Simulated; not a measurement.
# SnAs, a composed functional: a self-consistent calculation at fixed positions

Program: an electronic-structure code (development build), plane waves with its own PAW datasets. The cell is a known structure type with other elements put in, at an estimated volume. It was generated, and needn't be a real material.

## Input

Lengths are in Å, energies in eV and positions fractional. Keys for the starting density, mixing and convergence are left out.

```yaml
crystal:
  lattice:
    - [0.0, 3.010845, 3.010845]
    - [3.010845, 0.0, 3.010845]
    - [3.010845, 3.010845, 0.0]
  atoms:
    - { symbol: Sn, position: [0.0, 0.0, 0.0] }
    - { symbol: As, position: [0.25, 0.25, 0.25] }
kpoints:
  mp_grid: { grid: [5, 5, 5], shift: [0.0, 0.0, 0.0] }
magnetization:
  spin_polarized: false
scf:
  occupations: { method: fermi_dirac }
  lower_state_search: "off"
hamiltonian:
  pseudopotentials: { kind: paw }
  xc: { exchange: r2scan, correlation: pbe }
basis:
  ecutwfc: 500
```

## Result

- Free energy: -10901.7610 eV per cell, -5450.8805 eV per atom (its zero depends on the PAW datasets)
- Energy extrapolated to zero smearing: -10901.7204 eV per cell
- Valence electrons: 29
- k-points at the start of the run: 10
- Spin: not polarised

Electrons near each atom are the smooth valence density's integral over a sphere (radii in Å: Sn 1.40, As 1.40). The spheres may overlap, only waves up to 11 Å⁻¹ are summed, and the values aren't ionic charges.

| Atom | Electrons |
|---|---|
| Sn 1 | 12.31 |
| As 2 | 14.24 |

Long-wave Fourier components of the smooth valence density, as the integral over the cell of the density times exp(-iG·r), in electrons:

| h k l | d, Å | Re | Im |
|---|---|---|---|
| 0 1 0 | 3.477 | 9.09 | -11.0 |
| 1 0 0 | 3.477 | 9.09 | -11.0 |
| 1 1 1 | 3.477 | 9.09 | 11.0 |
| 0 0 1 | 3.477 | 9.09 | -11.0 |
| 0 1 1 | 3.011 | -1.93 | 0.00 |
| 1 0 1 | 3.011 | -1.93 | 0.00 |
| 1 1 0 | 3.011 | -1.93 | 0.00 |
| 1 1 2 | 2.129 | 13.3 | 0.00 |
| 1 2 1 | 2.129 | 13.3 | 0.00 |
| 1 -1 0 | 2.129 | 13.3 | 0.00 |
| 2 1 1 | 2.129 | 13.3 | 0.00 |
| 0 1 -1 | 2.129 | 13.3 | 0.00 |
| 1 0 -1 | 2.129 | 13.3 | 0.00 |
| 0 1 2 | 1.816 | 4.53 | 6.37 |

This state isn't known to be the ground state.
